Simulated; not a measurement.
# B2Br6Li2Cd2, LDA: a self-consistent calculation at fixed positions

Program: an electronic-structure code (development build), plane waves with its own PAW datasets. The cell is a known structure type with other elements put in, then strained and with its atoms displaced. It was generated, and needn't be a real material.

## Input

Lengths are in Å, energies in eV and positions fractional. Keys for the starting density, mixing and convergence are left out.

```yaml
crystal:
  lattice:
    - [2.606466, 5.291912, 3.466405]
    - [7.93479, 0.001561, 0.062818]
    - [-0.096765, 0.079629, -6.753253]
  atoms:
    - { symbol: B, position: [0.214571, 0.713534, 0.941136] }
    - { symbol: B, position: [0.824341, 0.254796, 0.065671] }
    - { symbol: Br, position: [0.398087, 0.823182, 0.863736] }
    - { symbol: Br, position: [0.64726, 0.181159, 0.146989] }
    - { symbol: Br, position: [0.292487, 0.685222, 0.212753] }
    - { symbol: Br, position: [0.717363, 0.324058, 0.781534] }
    - { symbol: Li, position: [0.408834, 0.336713, 0.325907] }
    - { symbol: Li, position: [0.584878, 0.637431, 0.637177] }
    - { symbol: Cd, position: [0.161877, 0.238159, 0.740569] }
    - { symbol: Cd, position: [0.803142, 0.777043, 0.212163] }
    - { symbol: Br, position: [0.033873, 0.334977, 0.276588] }
    - { symbol: Br, position: [0.968249, 0.673692, 0.710595] }
kpoints:
  mp_grid: { grid: [4, 3, 3], shift: [0.0, 0.0, 0.5] }
magnetization:
  spin_polarized: false
scf:
  occupations: { method: fermi_dirac, width: 0.0254 }
  lower_state_search: "off"
hamiltonian:
  pseudopotentials: { kind: paw }
  xc: lda
basis:
  ecutwfc: 420
```

## Result

- Free energy: -33096.9090 eV per cell, -2758.0758 eV per atom (its zero depends on the PAW datasets)
- Energy extrapolated to zero smearing: -33096.9049 eV per cell
- Valence electrons: 94
- k-points at the start of the run: 19
- Spin: not polarised

Electrons near each atom are the smooth valence density's integral over a sphere (radii in Å: B 1.15, Br 1.40, Li 1.40, Cd 1.40). The spheres may overlap, only waves up to 11 Å⁻¹ are summed, and the values aren't ionic charges.

| Atom | Electrons |
|---|---|
| B 1 | 3.81 |
| B 2 | 3.94 |
| Br 3 | 6.27 |
| Br 4 | 6.37 |
| Br 5 | 6.60 |
| Br 6 | 6.55 |
| Li 7 | 2.75 |
| Li 8 | 2.88 |
| Cd 9 | 18.78 |
| Cd 10 | 18.85 |
| Br 11 | 6.44 |
| Br 12 | 6.39 |

Long-wave Fourier components of the smooth valence density, as its integral over the cell times exp(-iG·r), in electrons:

| h k l | d, Å | Re | Im |
|---|---|---|---|
| 0 1 0 | 7.152 | -4.84 | -0.31 |
| 1 0 -1 | 5.708 | -27.4 | 1.52 |
| 0 0 1 | 5.702 | 11.8 | -0.19 |
| 1 1 0 | 5.587 | -18.1 | -2.84 |
| 1 0 0 | 5.332 | 13.1 | 2.40 |
| 1 1 -1 | 5.124 | -16.7 | 1.87 |
| 0 1 1 | 5.014 | 26.3 | 2.89 |
| 0 1 -1 | 4.054 | -17.3 | 6.00 |
| 1 -1 -1 | 4.003 | -8.38 | 1.56 |
| 1 2 0 | 3.835 | -18.4 | -0.66 |
| 1 -1 0 | 3.594 | 13.8 | 5.84 |
| 0 2 0 | 3.576 | -46.5 | 2.52 |
| 1 2 -1 | 3.438 | 12.1 | -2.05 |
| 2 1 -1 | 3.416 | 26.9 | -0.65 |

This state isn't known to be the ground state.
